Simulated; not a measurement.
# LaMnO6C2, PBE +U: a self-consistent calculation at fixed positions

Program: an electronic-structure code (development build), plane waves with its own PAW datasets. The cell is a known structure type with other elements put in, at an estimated volume. It was generated, and needn't be a real material.

## Input

Lengths are in Å, energies in eV and positions fractional. Keys for the starting density, mixing and convergence are left out.

```yaml
crystal:
  lattice:
    - [4.87352495, 0.0, 0.0]
    - [-2.43676297, 4.22059918, 0.0]
    - [0.0, -2.81372981, 5.42472588]
  atoms:
    - { symbol: La, position: [0.5, 0.0, 0.5], spin: 0.0 }
    - { symbol: Mn, position: [0.0, 0.0, 0.0], spin: 4.5 }
    - { symbol: O, position: [0.1113, 0.22256, 0.77289], spin: 0.0 }
    - { symbol: O, position: [0.55033, 0.66163, 0.77289], spin: 0.0 }
    - { symbol: O, position: [0.11126, 0.66159, 0.77289], spin: 0.0 }
    - { symbol: O, position: [0.44967, 0.33841, 0.22711], spin: 0.0 }
    - { symbol: O, position: [0.88874, 0.77744, 0.22711], spin: 0.0 }
    - { symbol: O, position: [0.8887, 0.33837, 0.22711], spin: 0.0 }
    - { symbol: C, position: [0.26075, 0.5215, 0.78225], spin: 0.0 }
    - { symbol: C, position: [0.73925, 0.4785, 0.21775], spin: 0.0 }
kpoints:
  mp_grid: { grid: [5, 5, 4], shift: [0.0, 0.0, 0.0] }
magnetization:
  spin_polarized: true
scf:
  occupations: { method: fermi_dirac, width: 0.0544 }
hamiltonian:
  pseudopotentials: { kind: paw }
  xc: pbe
  hubbard:
    projectors: all-electron-ortho-atomic
    sites:
      - { species: Mn, l: d, u_eff: 2.93 }
      - { species: O, l: p, u_eff: 0.0 }
    v: [{ species: [Mn, O], l: [d, p], v: 1.44, r_cut: 2.403 }]
basis:
  ecutwfc: 420
```

## Result

- Free energy: -14055.3515 eV per cell, -1405.5352 eV per atom (its zero depends on the PAW datasets)
- Energy extrapolated to zero smearing: -14055.3323 eV per cell
- Valence electrons: 70
- k-points at the start of the run: 33
- Spin: collinear
- Total spin moment of the cell: about 4.2 μB

Electrons near each atom are the smooth valence density's integral over a sphere (radii in Å: La 1.40, Mn 1.40, O 0.95, C 1.06). The spheres may overlap, only waves up to 11 Å⁻¹ are summed, and the values aren't ionic charges. The spin moments are the program's own, from other spheres that don't overlap.

| Atom | Electrons | Spin moment, μB |
|---|---|---|
| La 1 | 8.15 | -0.33 |
| Mn 2 | 14.93 | 3.95 |
| O 3 | 6.10 | 0.02 |
| O 4 | 6.10 | 0.02 |
| O 5 | 6.10 | 0.02 |
| O 6 | 6.10 | 0.02 |
| O 7 | 6.10 | 0.02 |
| O 8 | 6.10 | 0.02 |
| C 9 | 6.65 | 0.01 |
| C 10 | 6.65 | 0.01 |

Long-wave Fourier components of the smooth valence density, as its integral over the cell times exp(-iG·r), in electrons:

| h k l | d, Å | Re | Im |
|---|---|---|---|
| 0 0 1 | 5.425 | 11.5 | 0.00 |
| 0 1 -1 | 4.085 | 11.5 | 0.00 |
| 1 -1 0 | 4.085 | 11.5 | 0.00 |
| 1 0 0 | 4.085 | 11.5 | 0.00 |
| 0 1 0 | 3.747 | 3.33 | 0.00 |
| 1 0 -1 | 3.747 | 3.33 | 0.00 |
| 1 -1 1 | 3.747 | 3.33 | 0.00 |
| 0 1 -2 | 2.929 | 27.1 | 0.00 |
| 1 -1 -1 | 2.929 | 27.1 | 0.00 |
| 1 0 1 | 2.929 | 27.1 | 0.00 |
| 0 0 2 | 2.712 | -14.4 | 0.00 |
| 0 1 1 | 2.577 | -1.37 | 0.00 |
| 1 0 -2 | 2.577 | -1.37 | 0.00 |
| 1 -1 2 | 2.577 | -1.37 | 0.00 |

This state isn't known to be the ground state.
